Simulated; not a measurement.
# Hf2Zn, a composed functional: a self-consistent calculation at fixed positions

Program: an electronic-structure code (development build), plane waves with its own PAW datasets. The cell is a crystal's, with a point defect. It was generated, and needn't be a real material.

## Input

Lengths are in Å, energies in eV and positions fractional. Keys for the starting density, mixing and convergence are left out.

```yaml
crystal:
  lattice:
    - [6.51792, -0.00937, 0.034221]
    - [-0.004685, 3.270961, 0.021631]
    - [0.01711, 0.021631, 3.358037]
  atoms:
    - { symbol: Hf, position: [0.990987, 0.986303, 0.985796] }
    - { symbol: Hf, position: [0.50038, 0.026894, 0.012322] }
    - { symbol: Zn, position: [0.25256, 0.484823, 0.499486] }
kpoints:
  mp_grid: { grid: [3, 6, 5], shift: [0.0, 0.0, 0.0] }
magnetization:
  spin_polarized: false
scf:
  occupations: { method: cold, width: 0.0135 }
  lower_state_search: "off"
hamiltonian:
  pseudopotentials: { kind: paw }
  xc: { exchange: rpw86, correlation: vwn5 }
basis:
  ecutwfc: 420
```

## Result

- Free energy: -35135.8598 eV per cell, -11711.9533 eV per atom (its zero depends on the PAW datasets)
- Energy extrapolated to zero smearing: -35135.8598 eV per cell
- Valence electrons: 64
- k-points at the start of the run: 46
- Spin: not polarised

Electrons near each atom are the smooth valence density's integral over a sphere (radii in Å: Hf 1.40, Zn 1.40). The spheres may overlap, only waves up to 11 Å⁻¹ are summed, and the values aren't ionic charges.

| Atom | Electrons |
|---|---|
| Hf 1 | 23.85 |
| Hf 2 | 23.88 |
| Zn 3 | 11.54 |

Long-wave Fourier components of the smooth valence density, as its integral over the cell times exp(-iG·r), in electrons:

| h k l | d, Å | Re | Im |
|---|---|---|---|
| 1 0 0 | 6.518 | -0.22 | -9.61 |
| 0 0 1 | 3.358 | 28.0 | 0.19 |
| 0 1 0 | 3.271 | 27.4 | -2.37 |
| 2 0 0 | 3.259 | 27.5 | 2.27 |
| 1 0 1 | 2.998 | -0.02 | 12.3 |
| 1 0 -1 | 2.972 | 0.20 | 6.52 |
| 1 -1 0 | 2.927 | 1.17 | 4.92 |
| 1 1 0 | 2.920 | -0.60 | 13.6 |
| 0 1 1 | 2.358 | 35.4 | -0.28 |
| 2 0 1 | 2.351 | 35.5 | 1.49 |
| 0 1 -1 | 2.328 | 35.6 | -0.69 |
| 2 0 -1 | 2.326 | 35.5 | 1.12 |
| 2 -1 0 | 2.312 | 35.0 | 1.77 |
| 2 1 0 | 2.305 | 34.7 | 0.80 |

This state isn't known to be the ground state.
